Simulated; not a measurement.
# Ti2Se2, LDA +U: a self-consistent calculation at fixed positions

Program: an electronic-structure code (development build), plane waves with its own PAW datasets. The cell is a known structure type with other elements put in, at an estimated volume. It was generated, and needn't be a real material.

## Input

Lengths are in Å, energies in eV and positions fractional. Keys for the starting density, mixing and convergence are left out.

```yaml
crystal:
  lattice:
    - [5.45993311, 2.72996656, 2.72996656]
    - [2.72996656, 5.45993311, 2.72996656]
    - [2.72996656, 2.72996656, 5.45993311]
  atoms:
    - { symbol: Ti, position: [0.0, 0.0, 0.0], spin: 2.0 }
    - { symbol: Ti, position: [0.5, 0.5, 0.5], spin: 2.0 }
    - { symbol: Se, position: [0.25, 0.25, 0.25] }
    - { symbol: Se, position: [0.75, 0.75, 0.75] }
kpoints:
  mp_grid: { grid: [6, 6, 6], shift: [0.5, 0.5, 0.5] }
magnetization:
  spin_polarized: true
scf:
  occupations: { method: fermi_dirac, width: 0.0289 }
  lower_state_search: full
hamiltonian:
  pseudopotentials: { kind: paw }
  xc: lda
  hubbard:
    projectors: all-electron-ortho-atomic
    sites: [{ species: Ti, l: d, u_eff: 5.95 }]
basis:
  ecutwfc: 420
```

## Result

- Free energy: -15664.4173 eV per cell, -3916.1043 eV per atom (its zero depends on the PAW datasets)
- Energy extrapolated to zero smearing: -15664.4173 eV per cell
- Valence electrons: 56
- k-points at the start of the run: 108 (the crystal's symmetry wasn't imposed)
- Spin: collinear
- Total spin moment of the cell: about 0.0 μB

Electrons near each atom are the smooth valence density's integral over a sphere (radii in Å: Ti 1.40, Se 1.40). The spheres may overlap, only waves up to 11 Å⁻¹ are summed, and the values aren't ionic charges. The spin moments are the program's own, from other spheres that don't overlap.

| Atom | Electrons | Spin moment, μB |
|---|---|---|
| Ti 1 | 10.65 | -1.65 |
| Ti 2 | 10.65 | 1.65 |
| Se 3 | 15.33 | 0.00 |
| Se 4 | 15.33 | 0.00 |

Long-wave Fourier components of the smooth valence density, as the integral over the cell of the density times exp(-iG·r), in electrons:

| h k l | d, Å | Re | Im |
|---|---|---|---|
| 2 2 2 | 3.152 | -7.53 | 0.00 |
| 0 1 1 | 3.152 | -7.40 | 0.00 |
| 1 1 0 | 3.152 | -7.53 | 0.00 |
| 1 0 1 | 3.152 | -7.53 | 0.00 |
| 1 1 2 | 2.730 | 34.0 | 0.00 |
| 1 2 1 | 2.730 | 34.0 | 0.00 |
| 2 1 1 | 2.730 | 34.0 | 0.00 |
| 2 3 3 | 1.930 | 24.6 | 0.00 |
| 3 2 3 | 1.930 | 24.2 | 0.00 |
| 3 3 2 | 1.930 | 24.2 | 0.00 |
| 0 1 -1 | 1.930 | 24.2 | 0.00 |
| 1 0 -1 | 1.930 | 24.6 | 0.00 |
| 1 -1 0 | 1.930 | 24.6 | 0.00 |
| 3 4 3 | 1.646 | -5.12 | 0.00 |

This state isn't known to be the ground state.
